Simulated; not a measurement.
# B3LiSr4N6, r2SCAN: a self-consistent calculation at fixed positions

Program: an electronic-structure code (development build), plane waves with its own PAW datasets. The cell is a known structure type with other elements put in, then strained and with its atoms displaced. It was generated, and needn't be a real material.

## Input

Lengths are in Å, energies in eV and positions fractional. Keys for the starting density, mixing and convergence are left out.

```yaml
crystal:
  lattice:
    - [-3.711179, 3.704112, 3.703668]
    - [3.732891, -3.713709, 3.734977]
    - [3.722631, 3.725161, -3.713265]
  atoms:
    - { symbol: B, position: [0.015236, 0.501098, 0.507592] }
    - { symbol: B, position: [0.515408, 0.991714, 0.498065] }
    - { symbol: B, position: [0.511649, 0.532773, 0.01409] }
    - { symbol: Li, position: [0.013367, 0.007761, 0.978866] }
    - { symbol: Sr, position: [0.510352, 0.509494, 0.487025] }
    - { symbol: Sr, position: [0.510696, 0.021216, 0.032547] }
    - { symbol: Sr, position: [0.010201, 0.024487, 0.48577] }
    - { symbol: Sr, position: [0.995236, 0.502558, 0.004202] }
    - { symbol: "N", position: [0.976743, 0.300154, 0.291127] }
    - { symbol: "N", position: [0.314751, 0.991768, 0.289056] }
    - { symbol: "N", position: [0.022075, 0.739029, 0.73064] }
    - { symbol: "N", position: [0.660741, 0.964654, 0.6779] }
    - { symbol: "N", position: [0.286264, 0.304099, 0.99362] }
    - { symbol: "N", position: [0.707035, 0.687232, 0.985407] }
kpoints:
  mp_grid: { grid: [4, 4, 4], shift: [0.5, 0.5, 0.0] }
magnetization:
  spin_polarized: false
scf:
  occupations: { method: methfessel_paxton, width: 0.0585 }
  lower_state_search: "off"
hamiltonian:
  pseudopotentials: { kind: paw }
  xc: r2scan
basis:
  ecutwfc: 500
```

## Result

- Free energy: -17217.1757 eV per cell, -1229.7983 eV per atom (its zero depends on the PAW datasets)
- Energy extrapolated to zero smearing: -17217.1757 eV per cell
- Valence electrons: 82
- k-points at the start of the run: 32
- Spin: not polarised

Electrons near each atom are the smooth valence density's integral over a sphere (radii in Å: B 1.15, Li 1.40, Sr 1.40, N 1.02). The spheres may overlap, only waves up to 11 Å⁻¹ are summed, and the values aren't ionic charges.

| Atom | Electrons |
|---|---|
| B 1 | 3.27 |
| B 2 | 3.94 |
| B 3 | 3.39 |
| Li 4 | 3.22 |
| Sr 5 | 8.12 |
| Sr 6 | 8.18 |
| Sr 7 | 8.09 |
| Sr 8 | 8.12 |
| N 9 | 5.02 |
| N 10 | 4.93 |
| N 11 | 4.75 |
| N 12 | 5.11 |
| N 13 | 4.84 |
| N 14 | 4.98 |

Long-wave Fourier components of the smooth valence density, as the integral over the cell of the density times exp(-iG·r), in electrons:

| h k l | d, Å | Re | Im |
|---|---|---|---|
| 0 1 0 | 5.281 | 4.28 | 0.33 |
| 0 0 1 | 5.271 | 4.51 | -2.33 |
| 0 1 -1 | 5.263 | 4.09 | 0.52 |
| 1 -1 0 | 5.254 | 2.80 | 0.24 |
| 1 0 -1 | 5.250 | 4.41 | -1.67 |
| 1 0 0 | 5.250 | 2.79 | 0.27 |
| 1 -1 -1 | 3.728 | -6.92 | -5.05 |
| 1 1 -1 | 3.719 | -6.75 | 2.27 |
| 1 -1 1 | 3.715 | -5.99 | -0.24 |
| 0 1 1 | 3.049 | -11.9 | -0.27 |
| 1 -2 0 | 3.045 | -11.0 | -0.96 |
| 0 2 -1 | 3.044 | -7.12 | 1.50 |
| 1 1 0 | 3.042 | -9.59 | -2.23 |
| 1 0 -2 | 3.039 | -8.37 | -2.40 |

This state isn't known to be the ground state.
